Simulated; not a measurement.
# Sb8Pt2, a composed functional: a self-consistent calculation at fixed positions

Program: an electronic-structure code (development build), plane waves with its own PAW datasets. The cell is a known structure type with other elements put in, at an estimated volume. It was generated, and needn't be a real material.

## Input

Lengths are in Å, energies in eV and positions fractional. Keys for the starting density, mixing and convergence are left out.

```yaml
crystal:
  lattice:
    - [-6.469404, 0.0, 0.0]
    - [0.0, -6.498732, 0.0]
    - [0.0, 3.249366, 5.754907]
  atoms:
    - { symbol: Sb, position: [0.827, 0.798, 0.25] }
    - { symbol: Sb, position: [0.173, 0.452, 0.25] }
    - { symbol: Sb, position: [0.673, 0.298, 0.25] }
    - { symbol: Sb, position: [0.327, 0.952, 0.25] }
    - { symbol: Pt, position: [0.0, 0.0, 0.0] }
    - { symbol: Pt, position: [0.5, 0.5, 0.0] }
    - { symbol: Sb, position: [0.673, 0.702, 0.75] }
    - { symbol: Sb, position: [0.327, 0.048, 0.75] }
    - { symbol: Sb, position: [0.827, 0.202, 0.75] }
    - { symbol: Sb, position: [0.173, 0.548, 0.75] }
kpoints:
  mp_grid: { grid: [3, 3, 3], shift: [0.0, 0.0, 0.0] }
magnetization:
  spin_polarized: false
scf:
  occupations: { method: fermi_dirac }
  lower_state_search: "off"
hamiltonian:
  pseudopotentials: { kind: paw }
  xc: { exchange: b88, correlation: lyp }
basis:
  ecutwfc: 420
```

## Result

- Free energy: -77106.3838 eV per cell, -7710.6384 eV per atom (its zero depends on the PAW datasets)
- Energy extrapolated to zero smearing: -77106.3047 eV per cell
- Valence electrons: 156
- k-points at the start of the run: 8
- Spin: not polarised

Electrons near each atom are the smooth valence density's integral over a sphere (radii in Å: Sb 1.40, Pt 1.40). The spheres may overlap, only waves up to 11 Å⁻¹ are summed, and the values aren't ionic charges.

| Atom | Electrons |
|---|---|
| Sb 1 | 13.11 |
| Sb 2 | 13.11 |
| Sb 3 | 13.11 |
| Sb 4 | 13.11 |
| Pt 5 | 17.13 |
| Pt 6 | 17.13 |
| Sb 7 | 13.11 |
| Sb 8 | 13.11 |
| Sb 9 | 13.11 |
| Sb 10 | 13.11 |

Long-wave Fourier components of the smooth valence density, as its integral over the cell times exp(-iG·r), in electrons:

| h k l | d, Å | Re | Im |
|---|---|---|---|
| 0 0 1 | 5.755 | 31.0 | 0.00 |
| 1 1 0 | 4.259 | 14.1 | 0.00 |
| 1 1 -1 | 4.259 | 14.1 | 0.00 |
| 1 -1 0 | 4.259 | 14.1 | 0.00 |
| 1 -1 1 | 4.259 | 14.1 | 0.00 |
| 0 2 -1 | 3.249 | -19.4 | 0.00 |
| 2 0 0 | 3.235 | -19.4 | 0.00 |
| 1 1 1 | 2.942 | 32.1 | 0.00 |
| 1 1 -2 | 2.942 | 32.1 | 0.00 |
| 1 -1 2 | 2.942 | 32.1 | 0.00 |
| 1 -1 -1 | 2.942 | 32.1 | 0.00 |
| 0 0 2 | 2.877 | -47.7 | 0.00 |
| 0 2 0 | 2.829 | 20.6 | 0.00 |
| 0 2 -2 | 2.829 | 20.6 | 0.00 |

This state isn't known to be the ground state.
